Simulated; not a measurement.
# Si4Se2Dy4, r2SCAN: a self-consistent calculation at fixed positions

Program: an electronic-structure code (development build), plane waves with its own PAW datasets. The cell is a known structure type with other elements put in, at an estimated volume. It was generated, and needn't be a real material.

## Input

Lengths are in Å, energies in eV and positions fractional. Keys for the starting density, mixing and convergence are left out.

```yaml
crystal:
  lattice:
    - [0.0, 4.303768, 0.0]
    - [5.410942, -2.151884, 0.0]
    - [-0.403101, 2.151884, -9.086676]
  atoms:
    - { symbol: Si, position: [0.3529, 0.2707, 0.5649] }
    - { symbol: Si, position: [0.6471, 0.7293, 0.4351] }
    - { symbol: Se, position: [0.2729, 0.9194, 0.3736] }
    - { symbol: Se, position: [0.7271, 0.0806, 0.6264] }
    - { symbol: Si, position: [0.4945, 0.8656, 0.8766] }
    - { symbol: Si, position: [0.5055, 0.1344, 0.1234] }
    - { symbol: Dy, position: [0.18806, 0.2695, 0.89338] }
    - { symbol: Dy, position: [0.81194, 0.7305, 0.10662] }
    - { symbol: Dy, position: [0.0003, 0.67333, 0.67273] }
    - { symbol: Dy, position: [0.9997, 0.32667, 0.32727] }
kpoints:
  mp_grid: { grid: [5, 4, 2], shift: [0.0, 0.5, 0.0] }
magnetization:
  spin_polarized: false
scf:
  occupations: { method: fermi_dirac }
  lower_state_search: standard
hamiltonian:
  pseudopotentials: { kind: paw }
  xc: r2scan
basis:
  ecutwfc: 500
```

## Result

- Free energy: -55970.1915 eV per cell, -5597.0191 eV per atom (its zero depends on the PAW datasets)
- Energy extrapolated to zero smearing: -55969.5889 eV per cell
- Valence electrons: 128
- k-points at the start of the run: 20
- Spin: not polarised

Electrons near each atom are the smooth valence density's integral over a sphere (radii in Å: Si 1.40, Se 1.40, Dy 1.40). The spheres may overlap, only waves up to 11 Å⁻¹ are summed, and the values aren't ionic charges.

| Atom | Electrons |
|---|---|
| Si 1 | 3.48 |
| Si 2 | 3.48 |
| Se 3 | 15.32 |
| Se 4 | 15.32 |
| Si 5 | 3.32 |
| Si 6 | 3.32 |
| Dy 7 | 17.83 |
| Dy 8 | 17.83 |
| Dy 9 | 17.92 |
| Dy 10 | 17.92 |

Long-wave Fourier components of the smooth valence density, as its integral over the cell times exp(-iG·r), in electrons:

| h k l | d, Å | Re | Im |
|---|---|---|---|
| 0 0 1 | 9.087 | -10.8 | 0.00 |
| 0 1 0 | 5.406 | 7.56 | 0.00 |
| 0 1 -1 | 4.739 | -12.7 | 0.00 |
| 0 1 1 | 4.558 | -6.33 | 0.00 |
| 0 0 2 | 4.543 | -7.78 | 0.00 |
| 1 0 0 | 3.919 | 31.1 | 0.00 |
| 1 -1 1 | 3.919 | 31.1 | 0.00 |
| 1 0 1 | 3.892 | -2.36 | 0.00 |
| 1 -1 0 | 3.892 | -2.36 | 0.00 |
| 0 1 -2 | 3.557 | -25.3 | 0.00 |
| 0 1 2 | 3.405 | 36.5 | 0.00 |
| 1 0 -1 | 3.363 | -3.15 | 0.00 |
| 1 -1 2 | 3.363 | -3.15 | 0.00 |
| 1 0 2 | 3.312 | 31.5 | 0.00 |

This state isn't known to be the ground state.
